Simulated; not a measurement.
# As2Fe2Li2, a composed functional: a self-consistent calculation at fixed positions

Program: an electronic-structure code (development build), plane waves with its own PAW datasets. The cell matches entry 4501852 of the Crystallography Open Database, at 0.986 times its volume per atom.

## Input

Lengths are in Å, energies in eV and positions fractional. Keys for the starting density, mixing and convergence are left out.

```yaml
crystal:
  lattice:
    - [3.749682, 0.0, 0.0]
    - [0.0, 3.749682, 0.0]
    - [0.0, 0.0, 6.284734]
  atoms:
    - { symbol: As, position: [0.25, 0.25, 0.23626] }
    - { symbol: As, position: [0.75, 0.75, 0.76374] }
    - { symbol: Fe, position: [0.75, 0.25, 0.0] }
    - { symbol: Fe, position: [0.25, 0.75, 0.0] }
    - { symbol: Li, position: [0.25, 0.25, 0.655] }
    - { symbol: Li, position: [0.75, 0.75, 0.345] }
kpoints:
  mp_grid: { grid: [5, 5, 3], shift: [0.0, 0.0, 0.5] }
magnetization:
  spin_polarized: false
scf:
  occupations: { method: fermi_dirac }
  lower_state_search: "off"
hamiltonian:
  pseudopotentials: { kind: paw }
  xc: { exchange: { b88: 0.88, pbe: 0.12 }, correlation: pbesol }
basis:
  ecutwfc: 420
```

## Result

- Free energy: -19139.6572 eV per cell, -3189.9429 eV per atom (its zero depends on the PAW datasets)
- Energy extrapolated to zero smearing: -19139.5781 eV per cell
- Valence electrons: 68
- k-points at the start of the run: 12
- Spin: not polarised

Electrons near each atom are the smooth valence density's integral over a sphere (radii in Å: As 1.40, Fe 1.40, Li 1.40). The spheres may overlap, only waves up to 11 Å⁻¹ are summed, and the values aren't ionic charges.

| Atom | Electrons |
|---|---|
| As 1 | 14.39 |
| As 2 | 14.39 |
| Fe 3 | 16.01 |
| Fe 4 | 16.01 |
| Li 5 | 2.77 |
| Li 6 | 2.77 |

Long-wave Fourier components of the smooth valence density, as its integral over the cell times exp(-iG·r), in electrons:

| h k l | d, Å | Re | Im |
|---|---|---|---|
| 0 0 1 | 6.285 | 28.9 | 0.00 |
| 0 1 1 | 3.220 | -17.8 | 0.00 |
| 0 1 -1 | 3.220 | 17.8 | 0.00 |
| 1 0 1 | 3.220 | -17.8 | 0.00 |
| 1 0 -1 | 3.220 | 17.8 | 0.00 |
| 0 0 2 | 3.142 | 1.64 | 0.00 |
| 1 1 0 | 2.651 | -0.73 | 0.00 |
| 1 -1 0 | 2.651 | 0.73 | 0.00 |
| 1 1 1 | 2.443 | 20.4 | 0.00 |
| 1 1 -1 | 2.443 | 20.4 | 0.00 |
| 1 -1 1 | 2.443 | -20.4 | 0.00 |
| 1 -1 -1 | 2.443 | -20.4 | 0.00 |
| 0 1 2 | 2.409 | -5.91 | 0.00 |
| 0 1 -2 | 2.409 | 5.91 | 0.00 |

This state isn't known to be the ground state.
